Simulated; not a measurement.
# ErH2, a composed functional: a self-consistent calculation at fixed positions

Program: an electronic-structure code (development build), plane waves with its own PAW datasets. The cell matches entry 9009012 of the Crystallography Open Database, at 1.001 times its volume per atom.

## Input

Lengths are in Å, energies in eV and positions fractional. Keys for the starting density, mixing and convergence are left out.

```yaml
crystal:
  lattice:
    - [0.0, 2.562251, 2.562251]
    - [2.562251, 0.0, 2.562251]
    - [2.562251, 2.562251, 0.0]
  atoms:
    - { symbol: Er, position: [0.0, 0.0, 0.0] }
    - { symbol: H, position: [0.25, 0.25, 0.25] }
    - { symbol: H, position: [0.75, 0.75, 0.75] }
kpoints:
  mp_grid: { grid: [4, 4, 4], shift: [0, 0, 0] }
magnetization:
  spin_polarized: false
scf:
  occupations: { method: methfessel_paxton, width: 0.034 }
hamiltonian:
  pseudopotentials: { kind: paw }
  xc:
    exchange: pbe
    correlation: pbe
    exx: { coeff: 0.41, omega: 0.232 }
basis:
  ecutwfc: 420
```

## Result

The hybrid ran on the mesh above. Its free energy and density were then corrected to a 6×6×6 mesh, by adding the change that a PBE run showed between the two meshes.

- Free energy: -12117.3904 eV per cell, -4039.1301 eV per atom (its zero depends on the PAW datasets)
- Valence electrons: 24
- k-points at the start of the run: 8
- Spin: not polarised

Electrons near each atom are the smooth valence density's integral over a sphere (radii in Å: Er 1.40, H 0.66). The spheres may overlap, only waves up to 11 Å⁻¹ are summed, and the values aren't ionic charges.

| Atom | Electrons |
|---|---|
| Er 1 | 20.19 |
| H 2 | 0.73 |
| H 3 | 0.73 |

Long-wave Fourier components of the smooth valence density, as its integral over the cell times exp(-iG·r), in electrons:

| h k l | d, Å | Re | Im |
|---|---|---|---|
| 0 1 0 | 2.959 | 14.6 | 0.00 |
| 1 0 0 | 2.959 | 14.6 | 0.00 |
| 1 1 1 | 2.959 | 14.6 | 0.00 |
| 0 0 1 | 2.959 | 14.6 | 0.00 |
| 0 1 1 | 2.562 | 11.7 | 0.00 |
| 1 0 1 | 2.562 | 11.7 | 0.00 |
| 1 1 0 | 2.562 | 11.7 | 0.00 |
| 1 -1 0 | 1.812 | 10.1 | 0.00 |
| 1 2 1 | 1.812 | 10.1 | 0.00 |
| 2 1 1 | 1.812 | 10.1 | 0.00 |
| 0 1 -1 | 1.812 | 10.1 | 0.00 |
| 1 0 -1 | 1.812 | 10.1 | 0.00 |
| 1 1 2 | 1.812 | 10.1 | 0.00 |
| 0 1 2 | 1.545 | 7.15 | 0.00 |

A later search on this cell and these settings reached a lower state, so the state above isn't the ground state.
